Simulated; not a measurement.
# MnSb2O6, RPBE +U: a self-consistent calculation at fixed positions

Program: an electronic-structure code (development build), plane waves with its own PAW datasets. The cell is strained, with displaced atoms. It was generated, and needn't be a real material.

## Input

Lengths are in Å, energies in eV and positions fractional. Keys for the starting density, mixing and convergence are left out.

```yaml
crystal:
  lattice:
    - [5.15129, 0.017078, -0.046871]
    - [-2.56085, 4.439481, 0.033448]
    - [-0.041976, 0.010354, 4.579582]
  atoms:
    - { symbol: Mn, position: [0.988439, 0.999064, 0.012204], spin: 4.5 }
    - { symbol: Sb, position: [0.334914, 0.676292, 0.513279], spin: 0.0 }
    - { symbol: Sb, position: [0.656926, 0.34052, 0.487336], spin: 0.0 }
    - { symbol: O, position: [0.356239, 0.999369, 0.280318], spin: 0.0 }
    - { symbol: O, position: [0.020902, 0.369073, 0.278257], spin: 0.0 }
    - { symbol: O, position: [0.660642, 0.647256, 0.267263], spin: 0.0 }
    - { symbol: O, position: [0.990051, 0.629559, 0.719883], spin: 0.0 }
    - { symbol: O, position: [0.643426, 0.996398, 0.733245], spin: 0.0 }
    - { symbol: O, position: [0.341644, 0.345176, 0.739671], spin: 0.0 }
kpoints:
  mp_grid: { grid: [4, 4, 4], shift: [0.0, 0.0, 0.0] }
magnetization:
  spin_polarized: true
scf:
  occupations: { method: tetrahedron }
hamiltonian:
  pseudopotentials: { kind: paw }
  xc: rpbe
  hubbard:
    projectors: all-electron-ortho-atomic
    sites: [{ species: Mn, l: d, u_eff: 3.67 }]
    double_counting: amf
basis:
  ecutwfc: 420
```

## Result

- Free energy: -20302.6632 eV per cell, -2255.8515 eV per atom (its zero depends on the PAW datasets)
- Valence electrons: 81
- k-points at the start of the run: 36
- Spin: collinear
- Total spin moment of the cell: about 1.0 μB

Electrons near each atom are the smooth valence density's integral over a sphere (radii in Å: Mn 1.40, Sb 1.40, O 0.95). The spheres may overlap, only waves up to 11 Å⁻¹ are summed, and the values aren't ionic charges. The spin moments are the program's own, from other spheres that don't overlap.

| Atom | Electrons | Spin moment, μB |
|---|---|---|
| Mn 1 | 14.00 | 0.83 |
| Sb 2 | 14.29 | 0.00 |
| Sb 3 | 14.26 | 0.00 |
| O 4 | 5.87 | 0.00 |
| O 5 | 5.80 | 0.01 |
| O 6 | 5.84 | 0.00 |
| O 7 | 5.85 | 0.00 |
| O 8 | 5.81 | 0.00 |
| O 9 | 5.77 | 0.00 |

Eigenvalues of the Hubbard occupation matrices (spin up; spin down):

- Mn 1 3d: 0.07 0.08 0.99 0.99 1.00; 0.03 0.07 0.08 0.99 0.99

Long-wave Fourier components of the smooth valence density, as its integral over the cell times exp(-iG·r), in electrons:

| h k l | d, Å | Re | Im |
|---|---|---|---|
| 0 0 1 | 4.579 | -14.6 | -0.80 |
| 1 0 0 | 4.470 | -1.27 | 0.25 |
| 0 1 0 | 4.448 | -1.57 | 0.60 |
| 1 -1 0 | 4.444 | -0.69 | 0.01 |
| 1 0 -1 | 3.221 | 18.9 | 2.12 |
| 1 -1 -1 | 3.218 | 22.1 | 2.87 |
| 0 1 1 | 3.198 | 19.3 | -1.16 |
| 0 1 -1 | 3.183 | 20.3 | -0.05 |
| 1 0 1 | 3.177 | 20.7 | 0.31 |
| 1 -1 1 | 3.161 | 18.4 | 0.59 |
| 1 1 0 | 2.577 | 10.5 | 0.37 |
| 2 -1 0 | 2.575 | 14.3 | 3.40 |
| 1 -2 0 | 2.562 | 13.2 | 3.01 |
| 0 0 2 | 2.289 | 1.76 | -0.57 |

This state isn't known to be the ground state.
